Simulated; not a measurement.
# Mg2Tl2Ca, PBE: a self-consistent calculation at fixed positions

Program: an electronic-structure code (development build), plane waves with its own PAW datasets. The cell is a known structure type with other elements put in, at an estimated volume. It was generated, and needn't be a real material.

## Input

Lengths are in Å, energies in eV and positions fractional. Keys for the starting density, mixing and convergence are left out.

```yaml
crystal:
  lattice:
    - [4.689612, 0.0, 0.0]
    - [-2.344806, 4.061324, 0.0]
    - [0.0, 0.0, 7.812694]
  atoms:
    - { symbol: Mg, position: [0.3333, 0.6667, 0.6286] }
    - { symbol: Mg, position: [0.6667, 0.3333, 0.3714] }
    - { symbol: Tl, position: [0.3333, 0.6667, 0.2571] }
    - { symbol: Tl, position: [0.6667, 0.3333, 0.7429] }
    - { symbol: Ca, position: [0.0, 0.0, 0.0] }
kpoints:
  mp_grid: { grid: [5, 5, 3], shift: [0.0, 0.0, 0.0] }
magnetization:
  spin_polarized: false
scf:
  occupations: { method: fermi_dirac, width: 0.0749 }
  lower_state_search: "off"
hamiltonian:
  pseudopotentials: { kind: paw }
  xc: pbe
basis:
  ecutwfc: 420
```

## Result

- Free energy: -28552.9256 eV per cell, -5710.5851 eV per atom (its zero depends on the PAW datasets)
- Energy extrapolated to zero smearing: -28552.8885 eV per cell
- Valence electrons: 56
- k-points at the start of the run: 24
- Spin: not polarised

Electrons near each atom are the smooth valence density's integral over a sphere (radii in Å: Mg 1.40, Tl 1.40, Ca 1.40). The spheres may overlap, only waves up to 11 Å⁻¹ are summed, and the values aren't ionic charges.

| Atom | Electrons |
|---|---|
| Mg 1 | 8.91 |
| Mg 2 | 8.91 |
| Tl 3 | 11.40 |
| Tl 4 | 11.40 |
| Ca 5 | 8.32 |

Long-wave Fourier components of the smooth valence density, as its integral over the cell times exp(-iG·r), in electrons:

| h k l | d, Å | Re | Im |
|---|---|---|---|
| 0 0 1 | 7.813 | -5.04 | 0.00 |
| 0 1 0 | 4.061 | -10.1 | 0.00 |
| 1 0 0 | 4.061 | -10.1 | 0.00 |
| 1 -1 0 | 4.061 | -10.1 | 0.00 |
| 0 0 2 | 3.906 | -11.5 | 0.00 |
| 0 1 1 | 3.603 | 16.6 | 0.00 |
| 0 1 -1 | 3.603 | 7.27 | 0.00 |
| 1 0 1 | 3.603 | 7.27 | 0.00 |
| 1 0 -1 | 3.603 | 16.6 | 0.00 |
| 1 -1 1 | 3.603 | 16.6 | 0.00 |
| 1 -1 -1 | 3.603 | 7.28 | 0.00 |
| 0 1 2 | 2.815 | 22.8 | 0.00 |
| 0 1 -2 | 2.815 | 1.08 | 0.00 |
| 1 0 2 | 2.815 | 1.08 | 0.00 |

This state isn't known to be the ground state.
